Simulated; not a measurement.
# Tl2Au2P2Se6, PBE: a self-consistent calculation at fixed positions

Program: an electronic-structure code (development build), plane waves with its own PAW datasets. The cell is disordered. It was generated, and needn't be a real material.

## Input

Lengths are in Å, energies in eV and positions fractional. Keys for the starting density, mixing and convergence are left out.

```yaml
crystal:
  lattice:
    - [7.460884, -0.494391, 0.445673]
    - [0.778187, 6.206381, -0.880962]
    - [0.720079, 1.465835, 6.94664]
  atoms:
    - { symbol: Tl, position: [0.816229, 0.871167, 0.084337] }
    - { symbol: Tl, position: [0.381906, 0.853334, 0.207558] }
    - { symbol: Au, position: [0.962509, 0.344091, 0.857226] }
    - { symbol: Au, position: [0.94415, 0.90011, 0.640761] }
    - { symbol: P, position: [0.565636, 0.198438, 0.804719] }
    - { symbol: P, position: [0.567208, 0.782097, 0.724681] }
    - { symbol: Se, position: [0.02965, 0.506688, 0.444635] }
    - { symbol: Se, position: [0.599862, 0.456792, 0.092594] }
    - { symbol: Se, position: [0.302261, 0.075908, 0.591047] }
    - { symbol: Se, position: [0.423649, 0.498233, 0.516488] }
    - { symbol: Se, position: [0.70497, 0.177542, 0.40966] }
    - { symbol: Se, position: [0.080811, 0.162452, 0.221129] }
kpoints:
  mp_grid: { grid: [3, 3, 3], shift: [0.0, 0.5, 0.5] }
magnetization:
  spin_polarized: false
scf:
  occupations: { method: gaussian, width: 0.0498 }
  lower_state_search: "off"
hamiltonian:
  pseudopotentials: { kind: paw }
  xc: pbe
basis:
  ecutwfc: 420
```

## Result

- Free energy: -83507.0288 eV per cell, -6958.9191 eV per atom (its zero depends on the PAW datasets)
- Energy extrapolated to zero smearing: -83507.0200 eV per cell
- Valence electrons: 170
- k-points at the start of the run: 14
- Spin: not polarised

Electrons near each atom are the smooth valence density's integral over a sphere (radii in Å: Tl 1.40, Au 1.40, P 1.39, Se 1.40). The spheres may overlap, only waves up to 11 Å⁻¹ are summed, and the values aren't ionic charges.

| Atom | Electrons |
|---|---|
| Tl 1 | 11.18 |
| Tl 2 | 11.20 |
| Au 3 | 17.55 |
| Au 4 | 17.59 |
| P 5 | 3.93 |
| P 6 | 3.90 |
| Se 7 | 14.65 |
| Se 8 | 14.71 |
| Se 9 | 14.69 |
| Se 10 | 14.68 |
| Se 11 | 14.66 |
| Se 12 | 14.74 |

Long-wave Fourier components of the smooth valence density, as its integral over the cell times exp(-iG·r), in electrons:

| h k l | d, Å | Re | Im |
|---|---|---|---|
| 1 0 0 | 7.406 | 15.3 | 8.28 |
| 0 0 1 | 7.042 | -25.0 | -7.88 |
| 0 1 0 | 6.293 | 4.34 | -22.6 |
| 1 0 1 | 5.508 | 0.30 | 30.8 |
| 1 1 0 | 4.890 | 11.0 | -11.0 |
| 0 1 1 | 4.870 | -6.63 | 4.80 |
| 1 0 -1 | 4.777 | 0.18 | 8.16 |
| 1 -1 0 | 4.706 | 9.15 | 5.14 |
| 0 1 -1 | 4.533 | -1.85 | 0.48 |
| 1 1 1 | 4.331 | -9.35 | -35.1 |
| 1 -1 1 | 3.980 | 13.3 | 8.03 |
| 1 -1 -1 | 3.849 | 0.65 | 1.19 |
| 1 1 -1 | 3.761 | 8.07 | -14.2 |
| 2 0 0 | 3.703 | 29.6 | 10.5 |

This state isn't known to be the ground state.
